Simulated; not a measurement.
# TbSe, PBE: a self-consistent calculation at fixed positions

Program: an electronic-structure code (development build), plane waves with its own PAW datasets. The cell is a known structure type with other elements put in, at an estimated volume. It was generated, and needn't be a real material.

## Input

Lengths are in Å, energies in eV and positions fractional. Keys for the starting density, mixing and convergence are left out.

```yaml
crystal:
  lattice:
    - [0.0, 2.937266, 2.937266]
    - [2.937266, 0.0, 2.937266]
    - [2.937266, 2.937266, 0.0]
  atoms:
    - { symbol: Tb, position: [0.0, 0.0, 0.0] }
    - { symbol: Se, position: [0.5, 0.5, 0.5] }
kpoints:
  mp_grid: { grid: [5, 5, 5], shift: [0.0, 0.0, 0.0] }
magnetization:
  spin_polarized: false
scf:
  occupations: { method: gaussian, width: 0.1974 }
  lower_state_search: "off"
hamiltonian:
  pseudopotentials: { kind: paw }
  xc: pbe
basis:
  ecutwfc: 420
```

## Result

- Free energy: -15411.7091 eV per cell, -7705.8546 eV per atom (its zero depends on the PAW datasets)
- Energy extrapolated to zero smearing: -15411.3935 eV per cell
- Valence electrons: 35
- k-points at the start of the run: 10
- Spin: not polarised

Electrons near each atom are the smooth valence density's integral over a sphere (radii in Å: Tb 1.40, Se 1.40). The spheres may overlap, only waves up to 11 Å⁻¹ are summed, and the values aren't ionic charges.

| Atom | Electrons |
|---|---|
| Tb 1 | 16.92 |
| Se 2 | 15.19 |

Long-wave Fourier components of the smooth valence density, as its integral over the cell times exp(-iG·r), in electrons:

| h k l | d, Å | Re | Im |
|---|---|---|---|
| 0 0 1 | 3.392 | 0.94 | 0.00 |
| 0 1 0 | 3.392 | 0.94 | 0.00 |
| 1 0 0 | 3.392 | 0.94 | 0.00 |
| 1 1 1 | 3.392 | 0.94 | 0.00 |
| 0 1 1 | 2.937 | 22.3 | 0.00 |
| 1 0 1 | 2.937 | 22.3 | 0.00 |
| 1 1 0 | 2.937 | 22.3 | 0.00 |
| 1 2 1 | 2.077 | 16.2 | 0.00 |
| 2 1 1 | 2.077 | 16.2 | 0.00 |
| 0 1 -1 | 2.077 | 16.2 | 0.00 |
| 1 0 -1 | 2.077 | 16.2 | 0.00 |
| 1 1 2 | 2.077 | 16.2 | 0.00 |
| 1 -1 0 | 2.077 | 16.2 | 0.00 |
| 0 1 2 | 1.771 | -0.29 | 0.00 |

This state isn't known to be the ground state.
